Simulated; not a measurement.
# Hf2F8Cl2Fe2, r2SCAN: a self-consistent calculation at fixed positions

Program: an electronic-structure code (development build), plane waves with its own PAW datasets. The cell is a known structure type with other elements put in, at an estimated volume. It was generated, and needn't be a real material.

## Input

Lengths are in Å, energies in eV and positions fractional. Keys for the starting density, mixing and convergence are left out.

```yaml
crystal:
  lattice:
    - [7.108154, 0.0, 0.0]
    - [0.0, 7.108154, 0.0]
    - [0.0, 0.0, 5.410891]
  atoms:
    - { symbol: Hf, position: [0.75, 0.25, 0.0] }
    - { symbol: Hf, position: [0.25, 0.75, 0.0] }
    - { symbol: F, position: [0.25, 0.9608, 0.2067] }
    - { symbol: F, position: [0.5392, 0.25, 0.2067] }
    - { symbol: F, position: [0.25, 0.5392, 0.2067] }
    - { symbol: F, position: [0.9608, 0.25, 0.2067] }
    - { symbol: F, position: [0.75, 0.0392, 0.7933] }
    - { symbol: F, position: [0.0392, 0.75, 0.7933] }
    - { symbol: F, position: [0.75, 0.4608, 0.7933] }
    - { symbol: F, position: [0.4608, 0.75, 0.7933] }
    - { symbol: Cl, position: [0.25, 0.25, 0.7091] }
    - { symbol: Cl, position: [0.75, 0.75, 0.2909] }
    - { symbol: Fe, position: [0.25, 0.25, 0.2704] }
    - { symbol: Fe, position: [0.75, 0.75, 0.7296] }
kpoints:
  mp_grid: { grid: [3, 3, 4], shift: [0.0, 0.0, 0.0] }
magnetization:
  spin_polarized: false
scf:
  occupations: { method: fermi_dirac, width: 0.0221 }
  lower_state_search: "off"
hamiltonian:
  pseudopotentials: { kind: paw }
  xc: r2scan
basis:
  ecutwfc: 500
```

## Result

- Free energy: -49090.7093 eV per cell, -3506.4792 eV per atom (its zero depends on the PAW datasets)
- Energy extrapolated to zero smearing: -49090.6905 eV per cell
- Valence electrons: 154
- k-points at the start of the run: 9
- Spin: not polarised

Electrons near each atom are the smooth valence density's integral over a sphere (radii in Å: Hf 1.40, F 0.96, Cl 1.28, Fe 1.40). The spheres may overlap, only waves up to 11 Å⁻¹ are summed, and the values aren't ionic charges.

| Atom | Electrons |
|---|---|
| Hf 1 | 24.95 |
| Hf 2 | 24.95 |
| F 3 | 6.81 |
| F 4 | 6.81 |
| F 5 | 6.81 |
| F 6 | 6.81 |
| F 7 | 6.81 |
| F 8 | 6.81 |
| F 9 | 6.81 |
| F 10 | 6.81 |
| Cl 11 | 6.20 |
| Cl 12 | 6.20 |
| Fe 13 | 15.45 |
| Fe 14 | 15.45 |

Long-wave Fourier components of the smooth valence density, as its integral over the cell times exp(-iG·r), in electrons:

| h k l | d, Å | Re | Im |
|---|---|---|---|
| 0 0 1 | 5.411 | 51.5 | 0.00 |
| 1 1 0 | 5.026 | 16.8 | 0.00 |
| 1 -1 0 | 5.026 | -16.8 | 0.00 |
| 0 1 1 | 4.305 | -34.6 | 0.00 |
| 0 1 -1 | 4.305 | 34.6 | 0.00 |
| 1 0 1 | 4.305 | -34.6 | 0.00 |
| 1 0 -1 | 4.305 | 34.6 | 0.00 |
| 1 1 1 | 3.683 | 47.3 | 0.00 |
| 1 1 -1 | 3.683 | 47.3 | 0.00 |
| 1 -1 1 | 3.683 | -47.3 | 0.00 |
| 1 -1 -1 | 3.683 | -47.3 | 0.00 |
| 0 2 0 | 3.554 | -74.3 | 0.00 |
| 2 0 0 | 3.554 | -74.3 | 0.00 |
| 0 2 1 | 2.971 | -30.6 | 0.00 |

This state isn't known to be the ground state.
